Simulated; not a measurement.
# Cs2CuVCl6, r2SCAN: a self-consistent calculation at fixed positions

Program: an electronic-structure code (development build), plane waves with its own PAW datasets. The cell is a known structure type with other elements put in, then strained and with its atoms displaced. It was generated, and needn't be a real material.

## Input

Lengths are in Å, energies in eV and positions fractional. Keys for the starting density, mixing and convergence are left out.

```yaml
crystal:
  lattice:
    - [0.001611, 4.949193, 4.923005]
    - [5.058516, -0.070229, 4.994845]
    - [5.000717, 4.963233, -0.01243]
  atoms:
    - { symbol: Cs, position: [0.275047, 0.214287, 0.24387] }
    - { symbol: Cs, position: [0.786542, 0.751274, 0.724728] }
    - { symbol: Cu, position: [0.505699, 0.452806, 0.525581] }
    - { symbol: V, position: [0.026887, 0.958568, 0.03175] }
    - { symbol: Cl, position: [0.214042, 0.76349, 0.787972] }
    - { symbol: Cl, position: [0.721116, 0.232067, 0.790638] }
    - { symbol: Cl, position: [0.756763, 0.234556, 0.226016] }
    - { symbol: Cl, position: [0.197128, 0.773076, 0.263593] }
    - { symbol: Cl, position: [0.757678, 0.792501, 0.215038] }
    - { symbol: Cl, position: [0.245522, 0.224966, 0.769574] }
kpoints:
  mp_grid: { grid: [3, 3, 3], shift: [0.5, 0.5, 0.0] }
magnetization:
  spin_polarized: false
scf:
  occupations: { method: gaussian, width: 0.0545 }
  lower_state_search: "off"
hamiltonian:
  pseudopotentials: { kind: paw }
  xc: r2scan
basis:
  ecutwfc: 500
```

## Result

- Free energy: -27435.2489 eV per cell, -2743.5249 eV per atom (its zero depends on the PAW datasets)
- Energy extrapolated to zero smearing: -27435.2326 eV per cell
- Valence electrons: 92
- k-points at the start of the run: 14
- Spin: not polarised

Electrons near each atom are the smooth valence density's integral over a sphere (radii in Å: Cs 1.40, Cu 1.40, V 1.40, Cl 1.28). The spheres may overlap, only waves up to 11 Å⁻¹ are summed, and the values aren't ionic charges.

| Atom | Electrons |
|---|---|
| Cs 1 | 6.71 |
| Cs 2 | 6.70 |
| Cu 3 | 18.12 |
| V 4 | 12.71 |
| Cl 5 | 6.31 |
| Cl 6 | 6.27 |
| Cl 7 | 6.28 |
| Cl 8 | 6.44 |
| Cl 9 | 6.33 |
| Cl 10 | 6.29 |

Long-wave Fourier components of the smooth valence density, as its integral over the cell times exp(-iG·r), in electrons:

| h k l | d, Å | Re | Im |
|---|---|---|---|
| 0 1 0 | 5.845 | 0.68 | -2.39 |
| 0 0 1 | 5.756 | -1.78 | 0.44 |
| 1 1 1 | 5.736 | -4.37 | -2.76 |
| 1 0 0 | 5.733 | -3.13 | -0.82 |
| 0 1 1 | 5.028 | 27.3 | -1.15 |
| 1 0 1 | 4.991 | 26.1 | -6.13 |
| 1 1 0 | 4.964 | 26.5 | 10.7 |
| 1 -1 0 | 3.562 | 22.6 | -14.0 |
| 1 2 1 | 3.554 | 23.1 | 8.97 |
| 0 1 -1 | 3.550 | 22.2 | 11.1 |
| 1 1 2 | 3.523 | 23.9 | -1.85 |
| 1 0 -1 | 3.512 | 23.3 | 2.89 |
| 2 1 1 | 3.490 | 23.7 | -4.19 |
| 0 2 1 | 3.050 | -6.06 | -4.08 |

This state isn't known to be the ground state.
